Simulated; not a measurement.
# Ir4Lu4Ge4, BLYP with spin-orbit coupling: a self-consistent calculation at fixed positions

Program: an electronic-structure code (development build), plane waves with its own PAW datasets. The cell is a known structure type with other elements put in, at an estimated volume. It was generated, and needn't be a real material.

## Input

Lengths are in Å, energies in eV and positions fractional. Keys for the starting density, mixing and convergence are left out.

```yaml
crystal:
  lattice:
    - [6.624199, 0.0, 0.0]
    - [0.0, 4.119174, 0.0]
    - [0.0, 0.0, 7.408328]
  atoms:
    - { symbol: Ir, position: [0.34135, 0.25, 0.43765] }
    - { symbol: Ir, position: [0.15865, 0.75, 0.93765] }
    - { symbol: Ir, position: [0.84135, 0.25, 0.06235] }
    - { symbol: Ir, position: [0.65865, 0.75, 0.56235] }
    - { symbol: Lu, position: [0.99114, 0.25, 0.6864] }
    - { symbol: Lu, position: [0.50886, 0.75, 0.1864] }
    - { symbol: Lu, position: [0.49114, 0.25, 0.8136] }
    - { symbol: Lu, position: [0.00886, 0.75, 0.3136] }
    - { symbol: Ge, position: [0.206, 0.25, 0.1151] }
    - { symbol: Ge, position: [0.294, 0.75, 0.6151] }
    - { symbol: Ge, position: [0.706, 0.25, 0.3849] }
    - { symbol: Ge, position: [0.794, 0.75, 0.8849] }
kpoints:
  mp_grid: { grid: [3, 5, 3], shift: [0.5, 0.5, 0.5] }
magnetization:
  noncollinear: true
  spin_orbit: true
scf:
  occupations: { method: fermi_dirac, width: 0.0298 }
hamiltonian:
  pseudopotentials: { kind: paw_fr }
  xc: blyp
basis:
  ecutwfc: 420
```

## Result

- Free energy: -124294.8952 eV per cell, -10357.9079 eV per atom (its zero depends on the PAW datasets)
- Energy extrapolated to zero smearing: -124294.8840 eV per cell
- Valence electrons: 224
- k-points at the start of the run: 12
- Spin: spinor wavefunctions, with every site's spin moment under 0.01 μB

Electrons near each atom are the smooth valence density's integral over a sphere (radii in Å: Ir 1.40, Lu 1.40, Ge 1.40). The spheres may overlap, only waves up to 11 Å⁻¹ are summed, and the values aren't ionic charges.

| Atom | Electrons |
|---|---|
| Ir 1 | 16.28 |
| Ir 2 | 16.28 |
| Ir 3 | 16.28 |
| Ir 4 | 16.28 |
| Lu 5 | 23.07 |
| Lu 6 | 23.07 |
| Lu 7 | 23.07 |
| Lu 8 | 23.07 |
| Ge 9 | 13.62 |
| Ge 10 | 13.62 |
| Ge 11 | 13.62 |
| Ge 12 | 13.62 |

Long-wave Fourier components of the smooth valence density, as its integral over the cell times exp(-iG·r), in electrons:

| h k l | d, Å | Re | Im |
|---|---|---|---|
| 1 0 1 | 4.938 | 4.47 | 0.00 |
| 1 0 -1 | 4.938 | 4.47 | 0.00 |
| 0 0 2 | 3.704 | -14.5 | 0.00 |
| 0 1 1 | 3.600 | 23.7 | 0.00 |
| 0 1 -1 | 3.600 | -23.7 | 0.00 |
| 2 0 0 | 3.312 | 19.2 | 0.00 |
| 1 0 2 | 3.233 | -10.4 | 0.00 |
| 1 0 -2 | 3.233 | 10.4 | 0.00 |
| 1 1 1 | 3.163 | 2.35 | 0.00 |
| 1 1 -1 | 3.163 | 2.35 | 0.00 |
| 1 -1 1 | 3.163 | -2.35 | 0.00 |
| 1 -1 -1 | 3.163 | -2.35 | 0.00 |
| 2 0 1 | 3.024 | -6.64 | 0.00 |
| 2 0 -1 | 3.024 | 6.64 | 0.00 |

This state isn't known to be the ground state.
